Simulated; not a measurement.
# Sc6RhTe2, a composed functional: a self-consistent calculation at fixed positions

Program: an electronic-structure code (development build), plane waves with its own PAW datasets. The cell is strained, with displaced atoms. It was generated, and needn't be a real material.

## Input

Lengths are in Å, energies in eV and positions fractional. Keys for the starting density, mixing and convergence are left out.

```yaml
crystal:
  lattice:
    - [3.815355, 6.549126, -0.001671]
    - [-3.736742, 6.503738, 0.017723]
    - [-0.009644, 0.004609, 3.743345]
  atoms:
    - { symbol: Sc, position: [0.245645, 0.756141, 0.010546] }
    - { symbol: Sc, position: [0.750522, 0.004915, 0.003819] }
    - { symbol: Sc, position: [0.996674, 0.237789, 0.026549] }
    - { symbol: Sc, position: [0.612424, 0.386848, 0.489996] }
    - { symbol: Sc, position: [0.382247, 0.005982, 0.489947] }
    - { symbol: Sc, position: [0.999824, 0.601861, 0.487764] }
    - { symbol: Rh, position: [0.999253, 0.999046, 0.499805] }
    - { symbol: Te, position: [0.337301, 0.32656, 0.002374] }
    - { symbol: Te, position: [0.66521, 0.66807, 0.981204] }
kpoints:
  mp_grid: { grid: [3, 3, 5], shift: [0.0, 0.5, 0.5] }
magnetization:
  spin_polarized: false
scf:
  occupations: { method: fermi_dirac, width: 0.115 }
  lower_state_search: "off"
hamiltonian:
  pseudopotentials: { kind: paw }
  xc: { exchange: { pbe: 0.89, b88: 0.11 }, correlation: pbe }
basis:
  ecutwfc: 420
```

## Result

- Free energy: -33194.5284 eV per cell, -3688.2809 eV per atom (its zero depends on the PAW datasets)
- Energy extrapolated to zero smearing: -33194.3388 eV per cell
- Valence electrons: 115
- k-points at the start of the run: 23
- Spin: not polarised

Electrons near each atom are the smooth valence density's integral over a sphere (radii in Å: Sc 1.40, Rh 1.40, Te 1.40). The spheres may overlap, only waves up to 11 Å⁻¹ are summed, and the values aren't ionic charges.

| Atom | Electrons |
|---|---|
| Sc 1 | 9.73 |
| Sc 2 | 9.74 |
| Sc 3 | 9.79 |
| Sc 4 | 9.61 |
| Sc 5 | 9.62 |
| Sc 6 | 9.57 |
| Rh 7 | 16.51 |
| Te 8 | 14.35 |
| Te 9 | 14.34 |

Long-wave Fourier components of the smooth valence density, as its integral over the cell times exp(-iG·r), in electrons:

| h k l | d, Å | Re | Im |
|---|---|---|---|
| 1 0 0 | 6.571 | 6.07 | 0.16 |
| 1 1 0 | 6.526 | 6.60 | -0.47 |
| 0 1 0 | 6.503 | 7.34 | -1.31 |
| 2 1 0 | 3.790 | 17.6 | 2.29 |
| 1 -1 0 | 3.776 | 17.3 | -3.24 |
| 1 2 0 | 3.750 | 18.8 | -2.26 |
| 0 0 1 | 3.743 | 9.37 | -2.32 |
| 2 0 0 | 3.285 | 3.57 | 0.28 |
| 2 2 0 | 3.263 | 4.80 | -0.70 |
| 1 0 -1 | 3.257 | -10.1 | 1.86 |
| 0 1 1 | 3.252 | -11.5 | -0.27 |
| 0 2 0 | 3.251 | 3.40 | -1.50 |
| 1 1 1 | 3.251 | -9.89 | -0.58 |
| 1 0 1 | 3.248 | -12.9 | -1.27 |

This state isn't known to be the ground state.
